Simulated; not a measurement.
# V2O4, HSE06: a self-consistent calculation at fixed positions

Program: an electronic-structure code (development build), plane waves with its own PAW datasets. The cell is a known structure type with other elements put in, at an estimated volume. It was generated, and needn't be a real material.

## Input

Lengths are in Å, energies in eV and positions fractional. Keys for the starting density, mixing and convergence are left out.

```yaml
crystal:
  lattice:
    - [4.50341, 0.0, 0.0]
    - [0.0, 4.50341, 0.0]
    - [0.0, 0.0, 3.113539]
  atoms:
    - { symbol: V, position: [0.0, 0.0, 0.0], spin: 2.0 }
    - { symbol: V, position: [0.5, 0.5, 0.5], spin: 2.0 }
    - { symbol: O, position: [0.3056, 0.3056, 0.0] }
    - { symbol: O, position: [0.1944, 0.8056, 0.5] }
    - { symbol: O, position: [0.6944, 0.6944, 0.0] }
    - { symbol: O, position: [0.8056, 0.1944, 0.5] }
kpoints:
  mp_grid: { grid: [4, 4, 6], shift: [0, 0, 0] }
magnetization:
  spin_polarized: true
scf:
  occupations: { method: fermi_dirac }
hamiltonian:
  pseudopotentials: { kind: paw }
  xc: hse06
basis:
  ecutwfc: 420
```

## Result

- Free energy: -8095.4890 eV per cell, -1349.2482 eV per atom (its zero depends on the PAW datasets)
- Energy extrapolated to zero smearing: -8095.4890 eV per cell
- Valence electrons: 50
- k-points at the start of the run: 24
- Spin: collinear
- Total spin moment of the cell: about 2.0 μB

Electrons near each atom are the smooth valence density's integral over a sphere (radii in Å: V 1.40, O 0.95). The spheres may overlap, only waves up to 11 Å⁻¹ are summed, and the values aren't ionic charges. The spin moments are the program's own, from other spheres that don't overlap.

| Atom | Electrons | Spin moment, μB |
|---|---|---|
| V 1 | 12.80 | 0.88 |
| V 2 | 12.80 | 0.88 |
| O 3 | 5.75 | -0.05 |
| O 4 | 5.75 | -0.05 |
| O 5 | 5.75 | -0.05 |
| O 6 | 5.75 | -0.05 |

Long-wave Fourier components of the smooth valence density, as its integral over the cell times exp(-iG·r), in electrons:

| h k l | d, Å | Re | Im |
|---|---|---|---|
| 1 1 0 | 3.184 | 18.9 | 0.00 |
| 1 -1 0 | 3.184 | 18.9 | 0.00 |
| 0 1 1 | 2.561 | 8.81 | 0.00 |
| 0 1 -1 | 2.561 | 8.81 | 0.00 |
| 1 0 1 | 2.561 | 8.81 | 0.00 |
| 1 0 -1 | 2.561 | 8.81 | 0.00 |
| 0 2 0 | 2.252 | 2.06 | 0.00 |
| 2 0 0 | 2.252 | 2.06 | 0.00 |
| 1 1 1 | 2.226 | -12.2 | 0.00 |
| 1 1 -1 | 2.226 | -12.2 | 0.00 |
| 1 -1 1 | 2.226 | 12.2 | 0.00 |
| 1 -1 -1 | 2.226 | 12.2 | 0.00 |
| 1 2 0 | 2.014 | 7.55 | 0.00 |
| 1 -2 0 | 2.014 | -7.55 | 0.00 |

This state isn't known to be the ground state. A hybrid can settle in a wrong state on a partly filled d or f shell, so these values are doubtful.
